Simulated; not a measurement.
# Cl6K2TiBr, PBE: a self-consistent calculation at fixed positions

Program: an electronic-structure code (development build), plane waves with its own PAW datasets. The cell is a crystal's, with a point defect. It was generated, and needn't be a real material.

## Input

Lengths are in Å, energies in eV and positions fractional. Keys for the starting density, mixing and convergence are left out.

```yaml
crystal:
  lattice:
    - [-0.028977, 4.957341, 5.046765]
    - [5.194568, -0.086827, 5.104615]
    - [5.142105, 4.962728, -0.034363]
  atoms:
    - { symbol: Cl, position: [0.738188, 0.2504, 0.251115] }
    - { symbol: Cl, position: [0.24633, 0.756438, 0.247703] }
    - { symbol: Cl, position: [0.226692, 0.751535, 0.760544] }
    - { symbol: Cl, position: [0.76145, 0.215828, 0.764068] }
    - { symbol: Cl, position: [0.228677, 0.257521, 0.767021] }
    - { symbol: Cl, position: [0.785402, 0.750205, 0.265153] }
    - { symbol: K, position: [0.258331, 0.239683, 0.254834] }
    - { symbol: K, position: [0.764348, 0.762837, 0.736003] }
    - { symbol: Ti, position: [0.014003, 0.985664, 0.016205] }
    - { symbol: Br, position: [0.475322, 0.540562, 0.494564] }
kpoints:
  mp_grid: { grid: [3, 3, 3], shift: [0.5, 0.5, 0.5] }
magnetization:
  spin_polarized: false
scf:
  occupations: { method: fermi_dirac }
  lower_state_search: "off"
hamiltonian:
  pseudopotentials: { kind: paw }
  xc: pbe
basis:
  ecutwfc: 420
```

## Result

- Free energy: -14846.8586 eV per cell, -1484.6859 eV per atom (its zero depends on the PAW datasets)
- Energy extrapolated to zero smearing: -14846.7736 eV per cell
- Valence electrons: 79
- k-points at the start of the run: 14
- Spin: not polarised

Electrons near each atom are the smooth valence density's integral over a sphere (radii in Å: Cl 1.28, K 1.40, Ti 1.40, Br 1.40). The spheres may overlap, only waves up to 11 Å⁻¹ are summed, and the values aren't ionic charges.

| Atom | Electrons |
|---|---|
| Cl 1 | 6.19 |
| Cl 2 | 6.30 |
| Cl 3 | 6.23 |
| Cl 4 | 6.19 |
| Cl 5 | 6.22 |
| Cl 6 | 6.25 |
| K 7 | 7.77 |
| K 8 | 7.78 |
| Ti 9 | 10.77 |
| Br 10 | 6.13 |

Long-wave Fourier components of the smooth valence density, as its integral over the cell times exp(-iG·r), in electrons:

| h k l | d, Å | Re | Im |
|---|---|---|---|
| 0 1 0 | 5.956 | 7.11 | 2.29 |
| 0 0 1 | 5.875 | 4.72 | -1.22 |
| 1 0 0 | 5.865 | 8.01 | -1.68 |
| 1 1 1 | 5.820 | 5.45 | -0.89 |
| 0 1 1 | 5.182 | 11.8 | -1.88 |
| 1 1 0 | 5.092 | 12.0 | 3.26 |
| 1 0 1 | 5.002 | 11.4 | -0.37 |
| 1 2 1 | 3.640 | 14.4 | 0.22 |
| 1 -1 0 | 3.628 | 14.3 | -0.95 |
| 1 0 -1 | 3.624 | 14.8 | -2.31 |
| 0 1 -1 | 3.602 | 14.4 | -1.40 |
| 1 1 2 | 3.571 | 14.0 | -4.48 |
| 2 1 1 | 3.537 | 14.7 | 0.66 |
| 0 2 1 | 3.133 | 4.61 | 2.28 |

This state isn't known to be the ground state.
